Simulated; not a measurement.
# Se4Ni6Pb4, PBE: a self-consistent calculation at fixed positions

Program: an electronic-structure code (development build), plane waves with its own PAW datasets. The cell is a known structure type with other elements put in, then strained and with its atoms displaced. It was generated, and needn't be a real material.

## Input

Lengths are in Å, energies in eV and positions fractional. Keys for the starting density, mixing and convergence are left out.

```yaml
crystal:
  lattice:
    - [5.627833, 4.09837, -0.006063]
    - [5.631691, -4.103659, -0.004727]
    - [-0.055648, -4.100023, -5.919855]
  atoms:
    - { symbol: Se, position: [0.461279, 0.774421, 0.182232] }
    - { symbol: Se, position: [0.044303, 0.694532, 0.80853] }
    - { symbol: Se, position: [0.529061, 0.260877, 0.797951] }
    - { symbol: Se, position: [0.907703, 0.330408, 0.153728] }
    - { symbol: Ni, position: [0.996623, 0.002201, 0.478029] }
    - { symbol: Ni, position: [0.488147, 0.521017, 0.48834] }
    - { symbol: Pb, position: [0.530712, 0.203876, 0.309226] }
    - { symbol: Pb, position: [0.51865, 0.745951, 0.712914] }
    - { symbol: Ni, position: [0.243946, 0.013358, 0.194923] }
    - { symbol: Ni, position: [0.774339, 0.96933, 0.789231] }
    - { symbol: Pb, position: [0.017458, 0.262902, 0.743991] }
    - { symbol: Pb, position: [0.011196, 0.742468, 0.26953] }
    - { symbol: Ni, position: [0.774781, 0.727289, 0.543014] }
    - { symbol: Ni, position: [0.231892, 0.251111, 0.511757] }
kpoints:
  mp_grid: { grid: [3, 3, 3], shift: [0.5, 0.0, 0.0] }
magnetization:
  spin_polarized: false
scf:
  occupations: { method: fermi_dirac }
  lower_state_search: "off"
hamiltonian:
  pseudopotentials: { kind: paw }
  xc: pbe
basis:
  ecutwfc: 420
```

## Result

- Free energy: -104541.1331 eV per cell, -7467.2238 eV per atom (its zero depends on the PAW datasets)
- Energy extrapolated to zero smearing: -104541.0210 eV per cell
- Valence electrons: 228
- k-points at the start of the run: 14
- Spin: not polarised

Electrons near each atom are the smooth valence density's integral over a sphere (radii in Å: Se 1.40, Ni 1.38, Pb 1.40). The spheres may overlap, only waves up to 11 Å⁻¹ are summed, and the values aren't ionic charges.

| Atom | Electrons |
|---|---|
| Se 1 | 15.64 |
| Se 2 | 15.48 |
| Se 3 | 15.23 |
| Se 4 | 15.01 |
| Ni 5 | 17.60 |
| Ni 6 | 17.94 |
| Pb 7 | 11.99 |
| Pb 8 | 12.12 |
| Ni 9 | 18.22 |
| Ni 10 | 17.95 |
| Pb 11 | 12.03 |
| Pb 12 | 11.99 |
| Ni 13 | 18.07 |
| Ni 14 | 17.57 |

Long-wave Fourier components of the smooth valence density, as its integral over the cell times exp(-iG·r), in electrons:

| h k l | d, Å | Re | Im |
|---|---|---|---|
| 0 0 1 | 5.921 | -41.2 | 5.41 |
| 0 1 0 | 5.800 | 21.4 | 4.86 |
| 1 0 -1 | 5.795 | 32.2 | -1.91 |
| 0 1 1 | 5.773 | 3.49 | -8.17 |
| 1 0 0 | 5.771 | 5.63 | 3.36 |
| 1 1 0 | 5.630 | -0.54 | -2.56 |
| 1 -1 -1 | 4.101 | -41.7 | -17.8 |
| 1 1 -1 | 4.098 | 38.9 | 4.49 |
| 1 1 1 | 4.062 | -36.2 | -15.6 |
| 0 1 -1 | 3.400 | 8.02 | 4.34 |
| 1 0 -2 | 3.398 | 9.49 | -5.67 |
| 0 1 2 | 3.384 | -13.8 | -2.80 |
| 1 0 1 | 3.384 | -23.4 | 3.90 |
| 1 -1 0 | 3.372 | 36.5 | -3.65 |

This state isn't known to be the ground state.
